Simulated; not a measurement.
# Co5Er, PBE: a self-consistent calculation at fixed positions

Program: an electronic-structure code (development build), plane waves with its own PAW datasets. The cell is a known structure type with other elements put in, at an estimated volume. It was generated, and needn't be a real material.

## Input

Lengths are in Å, energies in eV and positions fractional. Keys for the starting density, mixing and convergence are left out.

```yaml
crystal:
  lattice:
    - [2.465124, 4.269719, 0.0]
    - [-2.465124, 4.269719, 0.0]
    - [0.0, 0.0, 3.991439]
  atoms:
    - { symbol: Co, position: [0.3333, 0.3334, 0.0] }
    - { symbol: Co, position: [0.6666, 0.6667, 0.0] }
    - { symbol: Co, position: [0.5, 0.5, 0.5] }
    - { symbol: Co, position: [0.5, 0.0, 0.5] }
    - { symbol: Co, position: [0.0, 0.5, 0.5] }
    - { symbol: Er, position: [0.0, 0.0, 0.0] }
kpoints:
  mp_grid: { grid: [4, 4, 5], shift: [0.0, 0.0, 0.0] }
magnetization:
  spin_polarized: false
scf:
  occupations: { method: fermi_dirac, width: 0.0629 }
  lower_state_search: "off"
hamiltonian:
  pseudopotentials: { kind: paw }
  xc: pbe
basis:
  ecutwfc: 420
```

## Result

- Free energy: -37716.0359 eV per cell, -6286.0060 eV per atom (its zero depends on the PAW datasets)
- Energy extrapolated to zero smearing: -37715.8227 eV per cell
- Valence electrons: 107
- k-points at the start of the run: 21
- Spin: not polarised

Electrons near each atom are the smooth valence density's integral over a sphere (radii in Å: Co 1.39, Er 1.40). The spheres may overlap, only waves up to 11 Å⁻¹ are summed, and the values aren't ionic charges.

| Atom | Electrons |
|---|---|
| Co 1 | 16.87 |
| Co 2 | 16.87 |
| Co 3 | 16.88 |
| Co 4 | 16.88 |
| Co 5 | 16.88 |
| Er 6 | 20.06 |

Long-wave Fourier components of the smooth valence density, as its integral over the cell times exp(-iG·r), in electrons:

| h k l | d, Å | Re | Im |
|---|---|---|---|
| 0 1 0 | 4.270 | -11.5 | 0.00 |
| 1 0 0 | 4.270 | -11.5 | 0.00 |
| 1 1 0 | 4.270 | -11.5 | 0.00 |
| 0 0 1 | 3.991 | 2.82 | 0.00 |
| 0 1 1 | 2.916 | 14.2 | 0.00 |
| 0 1 -1 | 2.916 | 14.2 | 0.00 |
| 1 0 1 | 2.916 | 14.2 | 0.00 |
| 1 0 -1 | 2.916 | 14.2 | 0.00 |
| 1 1 1 | 2.916 | 14.2 | 0.00 |
| 1 1 -1 | 2.916 | 14.2 | 0.00 |
| 1 -1 0 | 2.465 | 23.7 | 0.01 |
| 1 2 0 | 2.465 | 23.7 | -0.01 |
| 2 1 0 | 2.465 | 23.7 | 0.01 |
| 0 2 0 | 2.135 | 31.0 | 0.01 |

This state isn't known to be the ground state.
